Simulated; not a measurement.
# HgSe, PBE: a self-consistent calculation at fixed positions

Program: an electronic-structure code (development build), plane waves with its own PAW datasets. The cell is a known structure type with other elements put in, then strained and with its atoms displaced. It was generated, and needn't be a real material.

## Input

Lengths are in Å, energies in eV and positions fractional. Keys for the starting density, mixing and convergence are left out.

```yaml
crystal:
  lattice:
    - [-0.004191, 3.020029, 3.014471]
    - [3.009626, -0.005969, 3.016248]
    - [3.011249, 3.023429, -0.007591]
  atoms:
    - { symbol: Hg, position: [0.485716, 0.49955, 0.501564] }
    - { symbol: Se, position: [0.004484, 0.010939, 0.010476] }
kpoints:
  mp_grid: { grid: [5, 5, 5], shift: [0.0, 0.5, 0.5] }
magnetization:
  spin_polarized: false
scf:
  occupations: { method: fermi_dirac }
  lower_state_search: "off"
hamiltonian:
  pseudopotentials: { kind: paw }
  xc: pbe
basis:
  ecutwfc: 420
```

## Result

- Free energy: -19282.5300 eV per cell, -9641.2650 eV per atom (its zero depends on the PAW datasets)
- Energy extrapolated to zero smearing: -19282.5106 eV per cell
- Valence electrons: 36
- k-points at the start of the run: 63
- Spin: not polarised

Electrons near each atom are the smooth valence density's integral over a sphere (radii in Å: Hg 1.40, Se 1.40). The spheres may overlap, only waves up to 11 Å⁻¹ are summed, and the values aren't ionic charges.

| Atom | Electrons |
|---|---|
| Hg 1 | 18.38 |
| Se 2 | 14.78 |

Long-wave Fourier components of the smooth valence density, as its integral over the cell times exp(-iG·r), in electrons:

| h k l | d, Å | Re | Im |
|---|---|---|---|
| 0 0 1 | 3.491 | -2.10 | -0.65 |
| 0 1 0 | 3.488 | -2.10 | -0.85 |
| 1 0 0 | 3.485 | -2.02 | -1.58 |
| 1 1 1 | 3.479 | -2.18 | -3.07 |
| 1 0 1 | 3.025 | 23.3 | -0.02 |
| 1 1 0 | 3.019 | 23.3 | 0.11 |
| 0 1 1 | 3.013 | 23.3 | -1.54 |
| 0 1 -1 | 2.140 | 16.9 | 0.09 |
| 1 -1 0 | 2.135 | 16.8 | 1.08 |
| 1 0 -1 | 2.135 | 16.8 | 1.17 |
| 1 1 2 | 2.134 | 16.6 | -1.24 |
| 2 1 1 | 2.134 | 16.6 | -0.08 |
| 1 2 1 | 2.131 | 16.6 | -1.15 |
| 1 -1 1 | 1.825 | 0.40 | -0.68 |

This state isn't known to be the ground state.
